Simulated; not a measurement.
# O6Pb2Ti2, r2SCAN: a self-consistent calculation at fixed positions

Program: an electronic-structure code (development build), plane waves with its own PAW datasets. The cell matches entry 1521255 of the Crystallography Open Database, at 1.000 times its volume per atom.

## Input

Lengths are in Å, energies in eV and positions fractional. Keys for the starting density, mixing and convergence are left out.

```yaml
crystal:
  lattice:
    - [3.9039, 3.9039, 0.0]
    - [0.0, 3.9039, 4.1348]
    - [3.9039, 0.0, 4.1348]
  atoms:
    - { symbol: O, position: [0.4435, 0.5565, 0.0565] }
    - { symbol: O, position: [0.9435, 0.0565, 0.5565] }
    - { symbol: O, position: [0.4435, 0.0565, 0.5565] }
    - { symbol: O, position: [0.9435, 0.5565, 0.0565] }
    - { symbol: O, position: [0.43305, 0.06695, 0.06695] }
    - { symbol: O, position: [0.93305, 0.56695, 0.56695] }
    - { symbol: Pb, position: [0.0, 0.0, 0.0] }
    - { symbol: Pb, position: [0.5, 0.5, 0.5] }
    - { symbol: Ti, position: [0.23595, 0.26405, 0.26405], spin: 1.0 }
    - { symbol: Ti, position: [0.73595, 0.76405, 0.76405], spin: 1.0 }
kpoints:
  mp_grid: { grid: [4, 4, 4], shift: [0.0, 0.0, 0.0] }
magnetization:
  spin_polarized: true
scf:
  occupations: { method: fermi_dirac, width: 0.0808 }
hamiltonian:
  pseudopotentials: { kind: paw }
  xc: r2scan
basis:
  ecutwfc: 500
```

## Result

- Free energy: -32271.2746 eV per cell, -3227.1275 eV per atom (its zero depends on the PAW datasets)
- Energy extrapolated to zero smearing: -32271.2746 eV per cell
- Valence electrons: 88
- k-points at the start of the run: 13
- Spin: collinear, with every site's spin moment under 0.01 μB

Electrons near each atom are the smooth valence density's integral over a sphere (radii in Å: O 0.95, Pb 1.40, Ti 1.40). The spheres may overlap, only waves up to 11 Å⁻¹ are summed, and the values aren't ionic charges.

| Atom | Electrons |
|---|---|
| O 1 | 5.75 |
| O 2 | 5.75 |
| O 3 | 5.75 |
| O 4 | 5.75 |
| O 5 | 5.84 |
| O 6 | 5.84 |
| Pb 7 | 11.82 |
| Pb 8 | 11.82 |
| Ti 9 | 12.49 |
| Ti 10 | 12.49 |

Long-wave Fourier components of the smooth valence density, as its integral over the cell times exp(-iG·r), in electrons:

| h k l | d, Å | Re | Im |
|---|---|---|---|
| 0 1 1 | 4.135 | -7.04 | 8.83 |
| 1 0 1 | 3.904 | -8.67 | 0.00 |
| 1 1 0 | 3.904 | -8.67 | 0.00 |
| 1 0 -1 | 2.839 | 21.8 | -4.05 |
| 1 1 2 | 2.839 | 21.8 | 4.05 |
| 1 -1 0 | 2.839 | 21.8 | -4.05 |
| 1 2 1 | 2.839 | 21.8 | 4.05 |
| 0 1 -1 | 2.760 | 18.5 | 0.00 |
| 2 1 1 | 2.760 | 18.5 | 0.00 |
| 0 0 2 | 2.296 | 15.5 | -13.0 |
| 0 2 0 | 2.296 | 15.5 | -13.0 |
| 2 0 0 | 2.296 | 15.5 | 13.0 |
| 2 2 2 | 2.296 | 15.5 | -13.0 |
| 0 2 2 | 2.067 | 19.5 | -22.5 |

This state isn't known to be the ground state.
